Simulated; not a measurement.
# Au2La2Cs2Be6, r2SCAN: a self-consistent calculation at fixed positions

Program: an electronic-structure code (development build), plane waves with its own PAW datasets. The cell is a known structure type with other elements put in, at an estimated volume. It was generated, and needn't be a real material.

## Input

Lengths are in Å, energies in eV and positions fractional. Keys for the starting density, mixing and convergence are left out.

```yaml
crystal:
  lattice:
    - [3.81515, 0.0, 0.0]
    - [1.907575, -6.81836, 0.0]
    - [0.0, 0.0, -9.888766]
  atoms:
    - { symbol: Au, position: [0.45581, 0.08838, 0.75] }
    - { symbol: Au, position: [0.54419, 0.91162, 0.25] }
    - { symbol: La, position: [0.0, 0.0, 0.0] }
    - { symbol: La, position: [0.0, 0.0, 0.5] }
    - { symbol: Cs, position: [0.74254, 0.51492, 0.75] }
    - { symbol: Cs, position: [0.25746, 0.48508, 0.25] }
    - { symbol: Be, position: [0.37349, 0.25302, 0.9474] }
    - { symbol: Be, position: [0.62651, 0.74698, 0.4474] }
    - { symbol: Be, position: [0.62651, 0.74698, 0.0526] }
    - { symbol: Be, position: [0.37349, 0.25302, 0.5526] }
    - { symbol: Be, position: [0.06187, 0.87626, 0.75] }
    - { symbol: Be, position: [0.93813, 0.12374, 0.25] }
kpoints:
  mp_grid: { grid: [5, 3, 2], shift: [0.5, 0.5, 0.5] }
magnetization:
  spin_polarized: false
scf:
  occupations: { method: gaussian, width: 0.2151 }
  lower_state_search: "off"
hamiltonian:
  pseudopotentials: { kind: paw }
  xc: r2scan
basis:
  ecutwfc: 500
```

## Result

- Free energy: -50775.9666 eV per cell, -4231.3306 eV per atom (its zero depends on the PAW datasets)
- Energy extrapolated to zero smearing: -50775.8540 eV per cell
- Valence electrons: 90
- k-points at the start of the run: 8
- Spin: not polarised

Electrons near each atom are the smooth valence density's integral over a sphere (radii in Å: Au 1.40, La 1.40, Cs 1.40, Be 1.31). The spheres may overlap, only waves up to 11 Å⁻¹ are summed, and the values aren't ionic charges.

| Atom | Electrons |
|---|---|
| Au 1 | 18.13 |
| Au 2 | 18.13 |
| La 3 | 8.53 |
| La 4 | 8.53 |
| Cs 5 | 6.76 |
| Cs 6 | 6.76 |
| Be 7 | 1.80 |
| Be 8 | 1.80 |
| Be 9 | 1.80 |
| Be 10 | 1.80 |
| Be 11 | 1.87 |
| Be 12 | 1.87 |

Long-wave Fourier components of the smooth valence density, as its integral over the cell times exp(-iG·r), in electrons:

| h k l | d, Å | Re | Im |
|---|---|---|---|
| 0 1 0 | 6.818 | 35.0 | 0.00 |
| 0 1 1 | 5.613 | 15.9 | 0.00 |
| 0 1 -1 | 5.613 | -15.9 | 0.00 |
| 0 0 2 | 4.944 | -26.9 | 0.00 |
| 0 1 2 | 4.003 | -4.52 | 0.00 |
| 0 1 -2 | 4.003 | -4.52 | 0.00 |
| 1 0 0 | 3.674 | -16.7 | 0.00 |
| 1 1 0 | 3.674 | -16.7 | 0.00 |
| 1 0 1 | 3.444 | 0.65 | 0.00 |
| 1 0 -1 | 3.444 | -0.65 | 0.00 |
| 1 1 1 | 3.444 | -0.64 | 0.00 |
| 1 1 -1 | 3.444 | 0.64 | 0.00 |
| 0 2 0 | 3.409 | 25.7 | 0.00 |
| 0 2 1 | 3.223 | 22.3 | 0.00 |

This state isn't known to be the ground state.
